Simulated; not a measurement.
# Dy2Ru2As2O2, PBE: a self-consistent calculation at fixed positions

Program: an electronic-structure code (development build), plane waves with its own PAW datasets. The cell is strained, with displaced atoms. It was generated, and needn't be a real material.

## Input

Lengths are in Å, energies in eV and positions fractional. Keys for the starting density, mixing and convergence are left out.

```yaml
crystal:
  lattice:
    - [4.001907, 0.074059, -0.022197]
    - [0.074059, 3.961731, 0.063242]
    - [-0.044384, 0.126454, 8.108259]
  atoms:
    - { symbol: Dy, position: [0.218149, 0.247948, 0.13548] }
    - { symbol: Dy, position: [0.737883, 0.768373, 0.873167] }
    - { symbol: Ru, position: [0.761384, 0.263392, 0.497702] }
    - { symbol: Ru, position: [0.217599, 0.76324, 0.49672] }
    - { symbol: As, position: [0.223191, 0.272227, 0.669464] }
    - { symbol: As, position: [0.756399, 0.740167, 0.32603] }
    - { symbol: O, position: [0.742868, 0.262674, 0.998317] }
    - { symbol: O, position: [0.228017, 0.734988, 0.999417] }
kpoints:
  mp_grid: { grid: [5, 5, 3], shift: [0.0, 0.0, 0.5] }
magnetization:
  spin_polarized: false
scf:
  occupations: { method: fermi_dirac }
  lower_state_search: "off"
hamiltonian:
  pseudopotentials: { kind: paw }
  xc: pbe
basis:
  ecutwfc: 420
```

## Result

- Free energy: -43816.1689 eV per cell, -5477.0211 eV per atom (its zero depends on the PAW datasets)
- Energy extrapolated to zero smearing: -43815.4222 eV per cell
- Valence electrons: 114
- k-points at the start of the run: 38
- Spin: not polarised

Electrons near each atom are the smooth valence density's integral over a sphere (radii in Å: Dy 1.40, Ru 1.40, As 1.40, O 0.95). The spheres may overlap, only waves up to 11 Å⁻¹ are summed, and the values aren't ionic charges.

| Atom | Electrons |
|---|---|
| Dy 1 | 18.03 |
| Dy 2 | 18.06 |
| Ru 3 | 15.48 |
| Ru 4 | 15.47 |
| As 5 | 14.55 |
| As 6 | 14.60 |
| O 7 | 5.71 |
| O 8 | 5.71 |

Long-wave Fourier components of the smooth valence density, as its integral over the cell times exp(-iG·r), in electrons:

| h k l | d, Å | Re | Im |
|---|---|---|---|
| 0 0 1 | 8.105 | -6.27 | -1.31 |
| 0 0 2 | 4.052 | 19.0 | 0.76 |
| 1 0 0 | 4.000 | 8.06 | 0.67 |
| 0 1 0 | 3.958 | -1.35 | -0.01 |
| 1 0 -1 | 3.604 | -1.50 | 2.50 |
| 0 1 1 | 3.602 | 0.43 | 1.00 |
| 1 0 1 | 3.570 | -3.74 | -0.95 |
| 0 1 -1 | 3.513 | 2.51 | 0.46 |
| 0 1 2 | 2.878 | -40.4 | 2.75 |
| 1 1 0 | 2.868 | -16.6 | -2.07 |
| 1 0 -2 | 2.864 | 41.7 | 5.29 |
| 1 0 2 | 2.830 | -38.2 | -3.30 |
| 0 1 -2 | 2.788 | 39.8 | -1.06 |
| 1 -1 0 | 2.762 | 15.9 | 3.03 |

This state isn't known to be the ground state.
